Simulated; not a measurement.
# F6Cs2K, RPBE: a self-consistent calculation at fixed positions

Program: an electronic-structure code (development build), plane waves with its own PAW datasets. The cell is a crystal's, with a point defect. It was generated, and needn't be a real material.

## Input

Lengths are in Å, energies in eV and positions fractional. Keys for the starting density, mixing and convergence are left out.

```yaml
crystal:
  lattice:
    - [0.042188, 5.95621, -0.060006]
    - [5.98857, 0.042188, -0.101262]
    - [3.089607, 3.043184, -4.528813]
  atoms:
    - { symbol: F, position: [0.247496, 0.245967, 0.499226] }
    - { symbol: F, position: [0.775021, 0.805449, 0.460098] }
    - { symbol: F, position: [0.201864, 0.203411, 0.00471] }
    - { symbol: F, position: [0.198509, 0.793479, 0.00278] }
    - { symbol: F, position: [0.803354, 0.805093, 0.98024] }
    - { symbol: F, position: [0.824184, 0.20176, 0.987967] }
    - { symbol: Cs, position: [0.255425, 0.774421, 0.493542] }
    - { symbol: Cs, position: [0.7057, 0.248442, 0.538286] }
    - { symbol: K, position: [0.521669, 0.501512, 0.986894] }
kpoints:
  mp_grid: { grid: [4, 4, 4], shift: [0.0, 0.0, 0.5] }
magnetization:
  spin_polarized: false
scf:
  occupations: { method: methfessel_paxton, width: 0.1645 }
  lower_state_search: "off"
hamiltonian:
  pseudopotentials: { kind: paw }
  xc: rpbe
basis:
  ecutwfc: 420
```

## Result

- Free energy: -17761.5224 eV per cell, -1973.5025 eV per atom (its zero depends on the PAW datasets)
- Energy extrapolated to zero smearing: -17761.5058 eV per cell
- Valence electrons: 69
- k-points at the start of the run: 32
- Spin: not polarised

Electrons near each atom are the smooth valence density's integral over a sphere (radii in Å: F 0.96, Cs 1.40, K 1.40). The spheres may overlap, only waves up to 11 Å⁻¹ are summed, and the values aren't ionic charges.

| Atom | Electrons |
|---|---|
| F 1 | 6.58 |
| F 2 | 6.55 |
| F 3 | 6.50 |
| F 4 | 6.50 |
| F 5 | 6.51 |
| F 6 | 6.48 |
| Cs 7 | 6.72 |
| Cs 8 | 6.72 |
| K 9 | 8.00 |

Long-wave Fourier components of the smooth valence density, as its integral over the cell times exp(-iG·r), in electrons:

| h k l | d, Å | Re | Im |
|---|---|---|---|
| 0 1 1 | 5.044 | 0.24 | -0.29 |
| 1 0 1 | 4.993 | 1.20 | 0.32 |
| 1 0 0 | 4.904 | 1.49 | 0.20 |
| 0 1 0 | 4.890 | 4.09 | -0.41 |
| 0 0 1 | 4.446 | 8.83 | 0.94 |
| 1 1 1 | 4.251 | 10.7 | -1.57 |
| 1 -1 0 | 4.193 | 11.9 | -0.64 |
| 1 1 2 | 3.132 | 1.85 | -1.60 |
| 1 -1 -1 | 3.065 | 2.69 | 1.61 |
| 1 -1 1 | 3.036 | 2.84 | -0.86 |
| 1 1 0 | 3.016 | 2.66 | 1.76 |
| 0 2 1 | 2.993 | 3.22 | -3.61 |
| 2 0 1 | 2.978 | 4.44 | 0.49 |
| 0 1 2 | 2.692 | -0.56 | -0.13 |

This state isn't known to be the ground state.
